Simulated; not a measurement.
# Mn4F8, r2SCAN: a self-consistent calculation at fixed positions

Program: an electronic-structure code (development build), plane waves with its own PAW datasets. The cell is strained, with displaced atoms. It was generated, and needn't be a real material.

## Input

Lengths are in Å, energies in eV and positions fractional. Keys for the starting density, mixing and convergence are left out.

```yaml
crystal:
  lattice:
    - [4.853592, -0.067809, 0.035222]
    - [-0.067809, 4.733715, 0.037252]
    - [0.047844, 0.050602, 6.464529]
  atoms:
    - { symbol: Mn, position: [0.996949, 0.00841, 0.010702] }
    - { symbol: Mn, position: [0.002544, 0.997759, 0.498899] }
    - { symbol: Mn, position: [0.490799, 0.4966, 0.242789] }
    - { symbol: Mn, position: [0.513425, 0.509606, 0.752096] }
    - { symbol: F, position: [0.299967, 0.310996, 0.995133] }
    - { symbol: F, position: [0.295856, 0.293509, 0.498772] }
    - { symbol: F, position: [0.189738, 0.804934, 0.249364] }
    - { symbol: F, position: [0.197845, 0.800363, 0.753326] }
    - { symbol: F, position: [0.689261, 0.703993, 0.011655] }
    - { symbol: F, position: [0.681692, 0.691348, 0.49343] }
    - { symbol: F, position: [0.811887, 0.209107, 0.250317] }
    - { symbol: F, position: [0.811102, 0.211232, 0.747603] }
kpoints:
  mp_grid: { grid: [4, 4, 3], shift: [0.0, 0.0, 0.0] }
magnetization:
  spin_polarized: false
scf:
  occupations: { method: fermi_dirac }
  lower_state_search: "off"
hamiltonian:
  pseudopotentials: { kind: paw }
  xc: r2scan
basis:
  ecutwfc: 500
```

## Result

- Free energy: -22090.9443 eV per cell, -1840.9120 eV per atom (its zero depends on the PAW datasets)
- Energy extrapolated to zero smearing: -22090.5735 eV per cell
- Valence electrons: 116
- k-points at the start of the run: 26
- Spin: not polarised

Electrons near each atom are the smooth valence density's integral over a sphere (radii in Å: Mn 1.40, F 0.96). The spheres may overlap, only waves up to 11 Å⁻¹ are summed, and the values aren't ionic charges.

| Atom | Electrons |
|---|---|
| Mn 1 | 14.37 |
| Mn 2 | 14.36 |
| Mn 3 | 14.40 |
| Mn 4 | 14.34 |
| F 5 | 6.74 |
| F 6 | 6.73 |
| F 7 | 6.73 |
| F 8 | 6.71 |
| F 9 | 6.74 |
| F 10 | 6.74 |
| F 11 | 6.73 |
| F 12 | 6.72 |

Long-wave Fourier components of the smooth valence density, as its integral over the cell times exp(-iG·r), in electrons:

| h k l | d, Å | Re | Im |
|---|---|---|---|
| 0 0 1 | 6.463 | 0.78 | -1.59 |
| 1 0 0 | 4.852 | 0.48 | -0.25 |
| 0 1 0 | 4.732 | -0.91 | -0.29 |
| 1 0 1 | 3.908 | -1.35 | -0.63 |
| 1 0 -1 | 3.853 | 0.20 | 1.25 |
| 0 1 1 | 3.848 | -1.12 | -1.11 |
| 0 1 -1 | 3.789 | -0.61 | 0.76 |
| 1 -1 0 | 3.437 | 49.0 | 1.37 |
| 1 1 0 | 3.340 | 48.6 | -3.36 |
| 0 0 2 | 3.232 | -0.17 | -1.88 |
| 1 -1 -1 | 3.036 | 0.04 | 3.19 |
| 1 -1 1 | 3.033 | 0.96 | -0.05 |
| 1 1 1 | 2.994 | 2.57 | 0.37 |
| 1 1 -1 | 2.942 | -1.32 | 1.29 |

This state isn't known to be the ground state.
